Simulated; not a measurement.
# ZrCeAu2, a composed functional: a self-consistent calculation at fixed positions

Program: an electronic-structure code (development build), plane waves with its own PAW datasets. The cell is a known structure type with other elements put in, then strained and with its atoms displaced. It was generated, and needn't be a real material.

## Input

Lengths are in Å, energies in eV and positions fractional. Keys for the starting density, mixing and convergence are left out.

```yaml
crystal:
  lattice:
    - [-0.024966, 3.51799, 3.575958]
    - [3.50018, 0.02853, 3.522462]
    - [3.511203, 3.475517, 0.017507]
  atoms:
    - { symbol: Zr, position: [0.463106, 0.484593, 0.535203] }
    - { symbol: Ce, position: [0.974791, 0.025816, 0.001442] }
    - { symbol: Au, position: [0.296537, 0.275482, 0.214428] }
    - { symbol: Au, position: [0.732349, 0.751107, 0.741996] }
kpoints:
  mp_grid: { grid: [5, 5, 5], shift: [0.0, 0.5, 0.0] }
magnetization:
  spin_polarized: false
scf:
  occupations: { method: fermi_dirac }
  lower_state_search: "off"
hamiltonian:
  pseudopotentials: { kind: paw }
  xc:
    exchange: { pbe: { weight: 1.0, kappa: 1.162, mu: 0.2104 } }
    correlation: lda
basis:
  ecutwfc: 420
```

## Result

- Free energy: -37337.0860 eV per cell, -9334.2715 eV per atom (its zero depends on the PAW datasets)
- Energy extrapolated to zero smearing: -37336.9342 eV per cell
- Valence electrons: 62
- k-points at the start of the run: 63
- Spin: not polarised

Electrons near each atom are the smooth valence density's integral over a sphere (radii in Å: Zr 1.40, Ce 1.40, Au 1.40). The spheres may overlap, only waves up to 11 Å⁻¹ are summed, and the values aren't ionic charges.

| Atom | Electrons |
|---|---|
| Zr 1 | 10.02 |
| Ce 2 | 9.50 |
| Au 3 | 18.07 |
| Au 4 | 18.03 |

Long-wave Fourier components of the smooth valence density, as its integral over the cell times exp(-iG·r), in electrons:

| h k l | d, Å | Re | Im |
|---|---|---|---|
| 1 0 0 | 4.103 | -6.64 | -0.19 |
| 1 1 1 | 4.065 | 4.59 | -1.16 |
| 0 0 1 | 4.038 | 1.69 | 2.03 |
| 0 1 0 | 4.021 | -3.24 | -1.69 |
| 1 1 0 | 3.540 | -12.8 | 6.76 |
| 0 1 1 | 3.518 | -13.9 | -3.32 |
| 1 0 1 | 3.482 | -13.6 | -0.28 |
| 1 0 -1 | 2.508 | 25.5 | -1.66 |
| 2 1 1 | 2.508 | 25.4 | -0.29 |
| 1 2 1 | 2.483 | 26.0 | -1.85 |
| 1 -1 0 | 2.479 | 26.6 | 1.45 |
| 1 1 2 | 2.470 | 26.5 | 1.30 |
| 0 1 -1 | 2.458 | 25.6 | -3.16 |
| 2 1 0 | 2.149 | 5.97 | -3.56 |

This state isn't known to be the ground state.
